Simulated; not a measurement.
# RbF3V, PBE: a self-consistent calculation at fixed positions

Program: an electronic-structure code (development build), plane waves with its own PAW datasets. The cell is strained, with displaced atoms. It was generated, and needn't be a real material.

## Input

Lengths are in Å, energies in eV and positions fractional. Keys for the starting density, mixing and convergence are left out.

```yaml
crystal:
  lattice:
    - [4.22353, 0.046719, -0.024198]
    - [0.046719, 4.244277, -0.018406]
    - [-0.024198, -0.018406, 4.126773]
  atoms:
    - { symbol: Rb, position: [0.996513, 0.020525, 0.000807] }
    - { symbol: F, position: [0.5228, 0.534042, 0.99605] }
    - { symbol: F, position: [0.981477, 0.54064, 0.50744] }
    - { symbol: F, position: [0.483757, 0.959314, 0.514156] }
    - { symbol: V, position: [0.498795, 0.473108, 0.476422] }
kpoints:
  mp_grid: { grid: [4, 4, 4], shift: [0.5, 0.5, 0.0] }
magnetization:
  spin_polarized: false
scf:
  occupations: { method: fermi_dirac }
  lower_state_search: "off"
hamiltonian:
  pseudopotentials: { kind: paw }
  xc: pbe
basis:
  ecutwfc: 420
```

## Result

- Free energy: -8607.7797 eV per cell, -1721.5559 eV per atom (its zero depends on the PAW datasets)
- Energy extrapolated to zero smearing: -8607.6466 eV per cell
- Valence electrons: 43
- k-points at the start of the run: 32
- Spin: not polarised

Electrons near each atom are the smooth valence density's integral over a sphere (radii in Å: Rb 1.40, F 0.96, V 1.40). The spheres may overlap, only waves up to 11 Å⁻¹ are summed, and the values aren't ionic charges.

| Atom | Electrons |
|---|---|
| Rb 1 | 7.49 |
| F 2 | 6.72 |
| F 3 | 6.71 |
| F 4 | 6.71 |
| V 5 | 12.19 |

Long-wave Fourier components of the smooth valence density, as its integral over the cell times exp(-iG·r), in electrons:

| h k l | d, Å | Re | Im |
|---|---|---|---|
| 0 1 0 | 4.243 | -10.2 | 2.06 |
| 1 0 0 | 4.223 | -10.4 | 1.04 |
| 0 0 1 | 4.127 | -10.3 | -0.51 |
| 1 1 0 | 3.027 | 7.00 | -2.08 |
| 0 1 -1 | 2.971 | 7.29 | -2.03 |
| 1 0 -1 | 2.968 | 6.91 | 0.00 |
| 1 -1 0 | 2.961 | 7.17 | -1.49 |
| 0 1 1 | 2.946 | 6.34 | 0.54 |
| 1 0 1 | 2.934 | 6.80 | 1.69 |
| 1 1 -1 | 2.457 | 9.49 | -0.67 |
| 1 1 1 | 2.424 | 10.0 | -3.79 |
| 1 -1 -1 | 2.408 | 10.0 | 4.48 |
| 1 -1 1 | 2.403 | 9.67 | 1.34 |
| 0 2 0 | 2.122 | 19.2 | -0.22 |

This state isn't known to be the ground state.
